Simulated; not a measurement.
# MnGeIr, r2SCAN: a self-consistent calculation at fixed positions

Program: an electronic-structure code (development build), plane waves with its own PAW datasets. The cell is a known structure type with other elements put in, then strained and with its atoms displaced. It was generated, and needn't be a real material.

## Input

Lengths are in Å, energies in eV and positions fractional. Keys for the starting density, mixing and convergence are left out.

```yaml
crystal:
  lattice:
    - [0.049936, 2.920488, 2.888474]
    - [2.916924, 0.033064, 2.905346]
    - [2.932943, 2.95338, 0.017044]
  atoms:
    - { symbol: Mn, position: [0.960061, 0.027357, 0.995321] }
    - { symbol: Ge, position: [0.21382, 0.244497, 0.264987] }
    - { symbol: Ir, position: [0.555718, 0.440823, 0.473269] }
kpoints:
  mp_grid: { grid: [5, 5, 5], shift: [0.5, 0.0, 0.5] }
magnetization:
  spin_polarized: false
scf:
  occupations: { method: fermi_dirac, width: 0.0703 }
  lower_state_search: "off"
hamiltonian:
  pseudopotentials: { kind: paw }
  xc: r2scan
basis:
  ecutwfc: 500
```

## Result

- Free energy: -20153.4510 eV per cell, -6717.8170 eV per atom (its zero depends on the PAW datasets)
- Energy extrapolated to zero smearing: -20153.3952 eV per cell
- Valence electrons: 46
- k-points at the start of the run: 63
- Spin: not polarised

Electrons near each atom are the smooth valence density's integral over a sphere (radii in Å: Mn 1.40, Ge 1.40, Ir 1.40). The spheres may overlap, only waves up to 11 Å⁻¹ are summed, and the values aren't ionic charges.

| Atom | Electrons |
|---|---|
| Mn 1 | 14.53 |
| Ge 2 | 13.71 |
| Ir 3 | 16.17 |

Long-wave Fourier components of the smooth valence density, as its integral over the cell times exp(-iG·r), in electrons:

| h k l | d, Å | Re | Im |
|---|---|---|---|
| 1 1 1 | 3.390 | -1.57 | 9.27 |
| 0 0 1 | 3.364 | -0.77 | -11.7 |
| 0 1 0 | 3.340 | 1.03 | -16.1 |
| 1 0 0 | 3.313 | 2.71 | -3.34 |
| 1 0 1 | 2.920 | 9.87 | -0.22 |
| 0 1 1 | 2.899 | 8.81 | 4.10 |
| 1 1 0 | 2.888 | 10.5 | -1.49 |
| 1 1 2 | 2.081 | 20.9 | 3.76 |
| 1 2 1 | 2.058 | 20.1 | 4.20 |
| 0 1 -1 | 2.054 | 20.8 | 0.61 |
| 2 1 1 | 2.053 | 19.9 | 4.60 |
| 1 -1 0 | 2.034 | 18.6 | 0.68 |
| 1 0 -1 | 2.034 | 19.4 | 1.11 |
| 2 1 2 | 1.771 | 3.57 | -3.79 |

This state isn't known to be the ground state.
